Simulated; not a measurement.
# W2Se4, PBEsol +U: a self-consistent calculation at fixed positions

Program: an electronic-structure code (development build), plane waves with its own PAW datasets. The cell is disordered. It was generated, and needn't be a real material.

## Input

Lengths are in Å, energies in eV and positions fractional. Keys for the starting density, mixing and convergence are left out.

```yaml
crystal:
  lattice:
    - [4.85764, -1.202325, 0.115076]
    - [-0.006385, 5.693883, 0.408934]
    - [0.002867, 0.561243, 4.7128]
  atoms:
    - { symbol: W, position: [0.101245, 0.047935, 0.193751] }
    - { symbol: W, position: [0.524296, 0.762575, 0.481237] }
    - { symbol: Se, position: [0.756067, 0.430582, 0.230402] }
    - { symbol: Se, position: [0.016691, 0.730806, 0.779314] }
    - { symbol: Se, position: [0.086524, 0.328925, 0.632162] }
    - { symbol: Se, position: [0.568534, 0.259551, 0.777662] }
kpoints:
  mp_grid: { grid: [4, 4, 4], shift: [0.0, 0.5, 0.0] }
magnetization:
  spin_polarized: false
scf:
  occupations: { method: fermi_dirac }
  lower_state_search: "off"
hamiltonian:
  pseudopotentials: { kind: paw }
  xc: pbesol
  hubbard:
    projectors: all-electron-ortho-atomic
    sites: [{ species: W, l: d, u: 3.96, j: 0.53 }]
basis:
  ecutwfc: 420
```

## Result

- Free energy: -42194.1193 eV per cell, -7032.3532 eV per atom (its zero depends on the PAW datasets)
- Energy extrapolated to zero smearing: -42194.0452 eV per cell
- Valence electrons: 92
- k-points at the start of the run: 32
- Spin: not polarised

Electrons near each atom are the smooth valence density's integral over a sphere (radii in Å: W 1.40, Se 1.40). The spheres may overlap, only waves up to 11 Å⁻¹ are summed, and the values aren't ionic charges.

| Atom | Electrons |
|---|---|
| W 1 | 11.94 |
| W 2 | 11.90 |
| Se 3 | 15.00 |
| Se 4 | 15.03 |
| Se 5 | 15.14 |
| Se 6 | 15.02 |

Eigenvalues of the Hubbard occupation matrices (for one spin):

- W 1 5d: 0.20 0.30 0.53 0.58 0.83
- W 2 5d: 0.24 0.27 0.37 0.68 0.82

Long-wave Fourier components of the smooth valence density, as its integral over the cell times exp(-iG·r), in electrons:

| h k l | d, Å | Re | Im |
|---|---|---|---|
| 0 1 0 | 5.438 | -10.2 | -10.3 |
| 1 0 0 | 4.856 | 11.3 | 6.00 |
| 0 0 1 | 4.656 | -9.28 | 11.8 |
| 1 -1 0 | 4.157 | -2.84 | -16.5 |
| 0 1 1 | 3.933 | 6.05 | -7.06 |
| 1 0 1 | 3.434 | 12.0 | 5.80 |
| 1 0 -1 | 3.292 | -4.06 | 0.46 |
| 1 -1 -1 | 3.289 | -1.65 | -13.5 |
| 1 1 0 | 3.252 | 2.64 | -8.81 |
| 0 1 -1 | 3.241 | 2.48 | 0.51 |
| 1 -1 1 | 2.942 | 1.12 | -27.0 |
| 1 1 1 | 2.867 | -20.7 | 0.95 |
| 0 2 0 | 2.719 | -19.9 | 12.5 |
| 1 -2 0 | 2.664 | 11.4 | 1.90 |

This state isn't known to be the ground state.
